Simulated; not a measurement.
# LaBi, r2SCAN with spin-orbit coupling: a self-consistent calculation at fixed positions

Program: an electronic-structure code (development build), plane waves with its own PAW datasets. The cell is a known structure type with other elements put in, at an estimated volume. It was generated, and needn't be a real material.

## Input

Lengths are in Å, energies in eV and positions fractional. Keys for the starting density, mixing and convergence are left out.

```yaml
crystal:
  lattice:
    - [0.0, 3.076869, 3.076869]
    - [3.076869, 0.0, 3.076869]
    - [3.076869, 3.076869, 0.0]
  atoms:
    - { symbol: La, position: [0.0, 0.0, 0.0] }
    - { symbol: Bi, position: [0.5, 0.5, 0.5] }
kpoints:
  mp_grid: { grid: [5, 5, 5], shift: [0.0, 0.0, 0.0] }
magnetization:
  noncollinear: true
  spin_orbit: true
scf:
  occupations: { method: fermi_dirac, width: 0.0205 }
hamiltonian:
  pseudopotentials: { kind: paw_fr }
  xc: r2scan
basis:
  ecutwfc: 500
```

## Result

- Free energy: -18629.9130 eV per cell, -9314.9565 eV per atom (its zero depends on the PAW datasets)
- Energy extrapolated to zero smearing: -18629.9124 eV per cell
- Valence electrons: 26
- k-points at the start of the run: 10
- Spin: spinor wavefunctions, with every site's spin moment under 0.01 μB

Electrons near each atom are the smooth valence density's integral over a sphere (radii in Å: La 1.40, Bi 1.40). The spheres may overlap, only waves up to 11 Å⁻¹ are summed, and the values aren't ionic charges.

| Atom | Electrons |
|---|---|
| La 1 | 8.34 |
| Bi 2 | 13.30 |

Long-wave Fourier components of the smooth valence density, as its integral over the cell times exp(-iG·r), in electrons:

| h k l | d, Å | Re | Im |
|---|---|---|---|
| 0 0 1 | 3.553 | -4.27 | 0.00 |
| 0 1 0 | 3.553 | -4.27 | 0.00 |
| 1 0 0 | 3.553 | -4.27 | 0.00 |
| 1 1 1 | 3.553 | -4.27 | 0.00 |
| 0 1 1 | 3.077 | 12.3 | 0.00 |
| 1 0 1 | 3.077 | 12.3 | 0.00 |
| 1 1 0 | 3.077 | 12.3 | 0.00 |
| 0 1 -1 | 2.176 | 6.90 | 0.00 |
| 1 0 -1 | 2.176 | 6.90 | 0.00 |
| 1 1 2 | 2.176 | 6.90 | 0.00 |
| 1 2 1 | 2.176 | 6.90 | 0.00 |
| 1 -1 0 | 2.176 | 6.90 | 0.00 |
| 2 1 1 | 2.176 | 6.90 | 0.00 |
| 0 1 2 | 1.855 | -2.62 | 0.00 |

This state isn't known to be the ground state.
